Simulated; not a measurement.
# O6Mn2Ge2, r2SCAN: a self-consistent calculation at fixed positions

Program: an electronic-structure code (development build), plane waves with its own PAW datasets. The cell is a known structure type with other elements put in, at an estimated volume. It was generated, and needn't be a real material.

## Input

Lengths are in Å, energies in eV and positions fractional. Keys for the starting density, mixing and convergence are left out.

```yaml
crystal:
  lattice:
    - [4.683306, 0.0, 0.0]
    - [0.0, 7.828221, 0.0]
    - [0.0, 0.0, 2.889641]
  atoms:
    - { symbol: O, position: [0.2672, 0.0753, 0.5] }
    - { symbol: O, position: [0.7328, 0.9247, 0.5] }
    - { symbol: O, position: [0.2672, 0.4247, 0.5] }
    - { symbol: O, position: [0.7328, 0.5753, 0.5] }
    - { symbol: Mn, position: [0.5, 0.0, 0.0], spin: 4.5 }
    - { symbol: Mn, position: [0.5, 0.5, 0.0], spin: -4.5 }
    - { symbol: Ge, position: [0.0515, 0.25, 0.5] }
    - { symbol: Ge, position: [0.9485, 0.75, 0.5] }
    - { symbol: O, position: [0.8425, 0.25, 0.0] }
    - { symbol: O, position: [0.1575, 0.75, 0.0] }
kpoints:
  mp_grid: { grid: [4, 3, 6], shift: [0.5, 0.5, 0.5] }
magnetization:
  spin_polarized: true
scf:
  occupations: { method: gaussian, width: 0.0398 }
hamiltonian:
  pseudopotentials: { kind: paw }
  xc: r2scan
basis:
  ecutwfc: 500
```

## Result

- Free energy: -19825.9791 eV per cell, -1982.5979 eV per atom (its zero depends on the PAW datasets)
- Energy extrapolated to zero smearing: -19825.9790 eV per cell
- Valence electrons: 94
- k-points at the start of the run: 18
- Spin: collinear
- Total spin moment of the cell: about 0.0 μB

Electrons near each atom are the smooth valence density's integral over a sphere (radii in Å: O 0.95, Mn 1.40, Ge 1.40). The spheres may overlap, only waves up to 11 Å⁻¹ are summed, and the values aren't ionic charges. The spin moments are the program's own, from other spheres that don't overlap.

| Atom | Electrons | Spin moment, μB |
|---|---|---|
| O 1 | 5.96 | 0.08 |
| O 2 | 5.96 | 0.08 |
| O 3 | 5.96 | -0.08 |
| O 4 | 5.96 | -0.08 |
| Mn 5 | 15.21 | 3.79 |
| Mn 6 | 15.21 | -3.79 |
| Ge 7 | 15.45 | 0.00 |
| Ge 8 | 15.45 | 0.00 |
| O 9 | 5.90 | 0.00 |
| O 10 | 5.90 | 0.00 |

Long-wave Fourier components of the smooth valence density, as its integral over the cell times exp(-iG·r), in electrons:

| h k l | d, Å | Re | Im |
|---|---|---|---|
| 1 0 0 | 4.683 | 0.27 | 0.00 |
| 1 1 0 | 4.019 | -7.77 | 0.00 |
| 1 -1 0 | 4.019 | 7.77 | 0.00 |
| 0 2 0 | 3.914 | 4.02 | 0.00 |
| 1 2 0 | 3.003 | -44.7 | 0.00 |
| 1 -2 0 | 3.003 | -44.7 | 0.00 |
| 0 0 1 | 2.890 | -7.25 | 0.00 |
| 1 0 1 | 2.459 | -28.2 | 0.00 |
| 1 0 -1 | 2.459 | -28.2 | 0.00 |
| 1 1 1 | 2.346 | 18.4 | 0.00 |
| 1 1 -1 | 2.346 | 18.4 | 0.00 |
| 1 -1 1 | 2.346 | -18.4 | 0.00 |
| 1 -1 -1 | 2.346 | -18.4 | 0.00 |
| 2 0 0 | 2.342 | 13.2 | 0.00 |

This state isn't known to be the ground state.
